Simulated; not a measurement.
# Fe2O4Tl2Pb2Ni3S2, a composed functional: a self-consistent calculation at fixed positions

Program: an electronic-structure code (development build), plane waves with its own PAW datasets. The cell is a stack of two films. It was generated, and needn't be a real material.

## Input

Lengths are in Å, energies in eV and positions fractional. Keys for the starting density, mixing and convergence are left out.

```yaml
crystal:
  lattice:
    - [5.604348, 0.017001, -0.005338]
    - [-2.816894, -4.827777, 0.017303]
    - [-0.009725, -0.030785, 10.169103]
  atoms:
    - { symbol: Fe, position: [0.370739, 0.25888, 0.179206] }
    - { symbol: Fe, position: [0.043964, 0.574557, 0.06217] }
    - { symbol: O, position: [0.390469, 0.256926, 0.348586] }
    - { symbol: O, position: [0.72652, 0.420332, 0.114343] }
    - { symbol: O, position: [0.215192, 0.93106, 0.113575] }
    - { symbol: O, position: [0.22688, 0.43797, 0.114078] }
    - { symbol: Tl, position: [0.721712, 0.918214, 0.293481] }
    - { symbol: Tl, position: [0.063158, 0.588443, 0.414386] }
    - { symbol: Pb, position: [0.992758, 0.212996, 0.697683] }
    - { symbol: Pb, position: [0.32883, 0.88756, 0.926376] }
    - { symbol: Ni, position: [0.322048, 0.389627, 0.928172] }
    - { symbol: Ni, position: [0.48483, 0.720975, 0.697309] }
    - { symbol: Ni, position: [0.499877, 0.228728, 0.704983] }
    - { symbol: S, position: [0.750904, 0.599394, 0.834431] }
    - { symbol: S, position: [0.223374, 0.835126, 0.571604] }
kpoints:
  mp_grid: { grid: [4, 4, 2], shift: [0.5, 0.5, 0.5] }
magnetization:
  spin_polarized: false
scf:
  occupations: { method: fermi_dirac, width: 0.1347 }
  lower_state_search: "off"
hamiltonian:
  pseudopotentials: { kind: paw }
  xc: { exchange: r2scan, correlation: pbe }
total_charge: -2
basis:
  ecutwfc: 500
```

## Result

- Free energy: -77311.8966 eV per cell, -5154.1264 eV per atom (its zero depends on the PAW datasets)
- Energy extrapolated to zero smearing: -77311.5815 eV per cell
- Valence electrons: 178
- k-points at the start of the run: 16
- Spin: not polarised

Electrons near each atom are the smooth valence density's integral over a sphere (radii in Å: Fe 1.40, O 0.95, Tl 1.40, Pb 1.40, Ni 1.38, S 1.32). The spheres may overlap, only waves up to 11 Å⁻¹ are summed, and the values aren't ionic charges.

| Atom | Electrons |
|---|---|
| Fe 1 | 17.88 |
| Fe 2 | 18.41 |
| O 3 | 5.62 |
| O 4 | 5.85 |
| O 5 | 5.92 |
| O 6 | 5.95 |
| Tl 7 | 11.18 |
| Tl 8 | 11.73 |
| Pb 9 | 12.04 |
| Pb 10 | 12.47 |
| Ni 11 | 17.75 |
| Ni 12 | 17.68 |
| Ni 13 | 17.66 |
| S 14 | 5.49 |
| S 15 | 5.95 |

Long-wave Fourier components of the smooth valence density, as its integral over the cell times exp(-iG·r), in electrons:

| h k l | d, Å | Re | Im |
|---|---|---|---|
| 0 0 1 | 10.169 | 27.4 | 12.5 |
| 0 0 2 | 5.085 | -20.2 | -20.8 |
| 1 -1 0 | 4.858 | -2.63 | -6.19 |
| 1 0 0 | 4.832 | -24.5 | -41.3 |
| 0 1 0 | 4.819 | -22.0 | -12.8 |
| 1 -1 -1 | 4.391 | 18.0 | -8.99 |
| 1 -1 1 | 4.375 | -10.1 | -9.73 |
| 1 0 1 | 4.367 | -0.48 | -45.2 |
| 0 1 1 | 4.365 | -19.4 | -4.17 |
| 1 0 -1 | 4.362 | -0.59 | -1.38 |
| 0 1 -1 | 4.345 | -16.9 | -9.34 |
| 1 -1 -2 | 3.521 | -14.6 | -14.6 |
| 0 1 2 | 3.508 | -28.0 | 19.7 |
| 1 0 2 | 3.505 | 28.7 | -18.1 |

This state isn't known to be the ground state.
